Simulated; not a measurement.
# Pb2Ga4O8, r2SCAN: a self-consistent calculation at fixed positions

Program: an electronic-structure code (development build), plane waves with its own PAW datasets. The cell is strained, with displaced atoms. It was generated, and needn't be a real material.

## Input

Lengths are in Å, energies in eV and positions fractional. Keys for the starting density, mixing and convergence are left out.

```yaml
crystal:
  lattice:
    - [-8.824889, -0.061033, -0.023034]
    - [0.014022, -0.063524, 5.293558]
    - [0.040549, 4.7504, 2.589437]
  atoms:
    - { symbol: Pb, position: [0.739127, 0.008994, 0.018556] }
    - { symbol: Pb, position: [0.243811, 0.994958, 0.928021] }
    - { symbol: Ga, position: [0.981019, 0.293242, 0.32532] }
    - { symbol: Ga, position: [0.074625, 0.641033, 0.663899] }
    - { symbol: Ga, position: [0.559192, 0.270321, 0.334437] }
    - { symbol: Ga, position: [0.457872, 0.653751, 0.600412] }
    - { symbol: O, position: [0.946587, 0.631936, 0.391656] }
    - { symbol: O, position: [0.055363, 0.957599, 0.67614] }
    - { symbol: O, position: [0.585668, 0.617571, 0.395446] }
    - { symbol: O, position: [0.439093, 0.991683, 0.631211] }
    - { symbol: O, position: [0.998935, 0.333384, 0.011016] }
    - { symbol: O, position: [0.500377, 0.309588, 0.997902] }
    - { symbol: O, position: [0.743012, 0.133629, 0.413422] }
    - { symbol: O, position: [0.241779, 0.533907, 0.637291] }
kpoints:
  mp_grid: { grid: [2, 4, 4], shift: [0.0, 0.0, 0.5] }
magnetization:
  spin_polarized: false
scf:
  occupations: { method: fermi_dirac }
  lower_state_search: "off"
hamiltonian:
  pseudopotentials: { kind: paw }
  xc: r2scan
basis:
  ecutwfc: 500
```

## Result

- Free energy: -43552.2510 eV per cell, -3110.8751 eV per atom (its zero depends on the PAW datasets)
- Energy extrapolated to zero smearing: -43552.2510 eV per cell
- Valence electrons: 128
- k-points at the start of the run: 16
- Spin: not polarised

Electrons near each atom are the smooth valence density's integral over a sphere (radii in Å: Pb 1.40, Ga 1.40, O 0.95). The spheres may overlap, only waves up to 11 Å⁻¹ are summed, and the values aren't ionic charges.

| Atom | Electrons |
|---|---|
| Pb 1 | 11.72 |
| Pb 2 | 11.86 |
| Ga 3 | 13.06 |
| Ga 4 | 14.26 |
| Ga 5 | 13.31 |
| Ga 6 | 13.18 |
| O 7 | 5.65 |
| O 8 | 5.82 |
| O 9 | 5.79 |
| O 10 | 5.71 |
| O 11 | 5.85 |
| O 12 | 5.69 |
| O 13 | 5.70 |
| O 14 | 5.87 |

Long-wave Fourier components of the smooth valence density, as the integral over the cell of the density times exp(-iG·r), in electrons:

| h k l | d, Å | Re | Im |
|---|---|---|---|
| 1 0 0 | 8.824 | 0.12 | -1.92 |
| 0 0 1 | 4.781 | -17.0 | 3.16 |
| 0 1 0 | 4.678 | 0.07 | -7.35 |
| 0 1 1 | 4.584 | -5.26 | -10.3 |
| 2 0 0 | 4.412 | 28.2 | -12.0 |
| 1 0 -1 | 4.228 | -23.9 | -1.31 |
| 1 0 1 | 4.179 | 31.7 | 2.26 |
| 1 1 0 | 4.137 | 10.9 | 6.42 |
| 1 -1 0 | 4.130 | -17.4 | 4.40 |
| 1 -1 -1 | 4.087 | 4.02 | -4.64 |
| 1 1 1 | 4.049 | -10.2 | 0.90 |
| 2 0 -1 | 3.265 | -24.0 | 8.02 |
| 2 0 1 | 3.220 | -23.5 | -4.90 |
| 2 1 0 | 3.213 | -28.1 | -2.80 |

This state isn't known to be the ground state.
